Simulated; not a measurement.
# SI2O2, HSE06: a self-consistent calculation at fixed positions

Program: an electronic-structure code (development build), plane waves with its own PAW datasets. The cell is a known structure type with other elements put in, then strained and with its atoms displaced. It was generated, and needn't be a real material.

## Input

Lengths are in Å, energies in eV and positions fractional. Keys for the starting density, mixing and convergence are left out.

```yaml
crystal:
  lattice:
    - [0.013195, 4.067995, 0.035067]
    - [3.995635, 0.013195, 0.008475]
    - [1.991114, 1.98556, -6.201033]
  atoms:
    - { symbol: S, position: [0.007316, 0.998628, 0.987305] }
    - { symbol: I, position: [0.362201, 0.353772, 0.29032] }
    - { symbol: I, position: [0.63363, 0.648265, 0.708624] }
    - { symbol: O, position: [0.503597, 0.00859, 0.996237] }
    - { symbol: O, position: [9.0e-06, 0.500565, 0.994874] }
kpoints:
  mp_grid: { grid: [3, 3, 2], shift: [0, 0, 0] }
magnetization:
  spin_polarized: false
scf:
  occupations: { method: fermi_dirac }
hamiltonian:
  pseudopotentials: { kind: paw }
  xc: hse06
basis:
  ecutwfc: 420
```

## Result

The hybrid ran on the mesh above. Its free energy and density were then corrected to a 5×5×3 mesh, by adding the change that a PBE run showed between the two meshes.

- Free energy: -17061.0175 eV per cell, -3412.2035 eV per atom (its zero depends on the PAW datasets)
- Valence electrons: 52
- k-points at the start of the run: 10
- Spin: not polarised

Electrons near each atom are the smooth valence density's integral over a sphere (radii in Å: S 1.32, I 1.40, O 0.95). The spheres may overlap, only waves up to 11 Å⁻¹ are summed, and the values aren't ionic charges.

| Atom | Electrons |
|---|---|
| S 1 | 5.20 |
| I 2 | 14.81 |
| I 3 | 14.81 |
| O 4 | 5.47 |
| O 5 | 5.50 |

Long-wave Fourier components of the smooth valence density, as its integral over the cell times exp(-iG·r), in electrons:

| h k l | d, Å | Re | Im |
|---|---|---|---|
| 0 0 1 | 6.222 | 8.44 | 0.66 |
| 1 0 0 | 3.886 | -12.3 | -0.26 |
| 1 0 1 | 3.846 | -9.96 | 0.05 |
| 0 1 0 | 3.809 | -10.9 | -0.14 |
| 0 1 1 | 3.800 | -11.3 | 0.06 |
| 0 0 2 | 3.111 | -6.81 | 0.74 |
| 1 0 -1 | 2.930 | 19.8 | -0.05 |
| 0 1 -1 | 2.884 | 20.1 | -0.50 |
| 1 0 2 | 2.879 | 20.4 | 0.77 |
| 0 1 2 | 2.872 | 19.8 | 0.08 |
| 1 1 1 | 2.860 | 12.9 | 0.39 |
| 1 -1 0 | 2.841 | 12.8 | 0.09 |
| 1 1 0 | 2.614 | -9.60 | 0.20 |
| 1 -1 -1 | 2.594 | -9.19 | -0.20 |

This state isn't known to be the ground state.
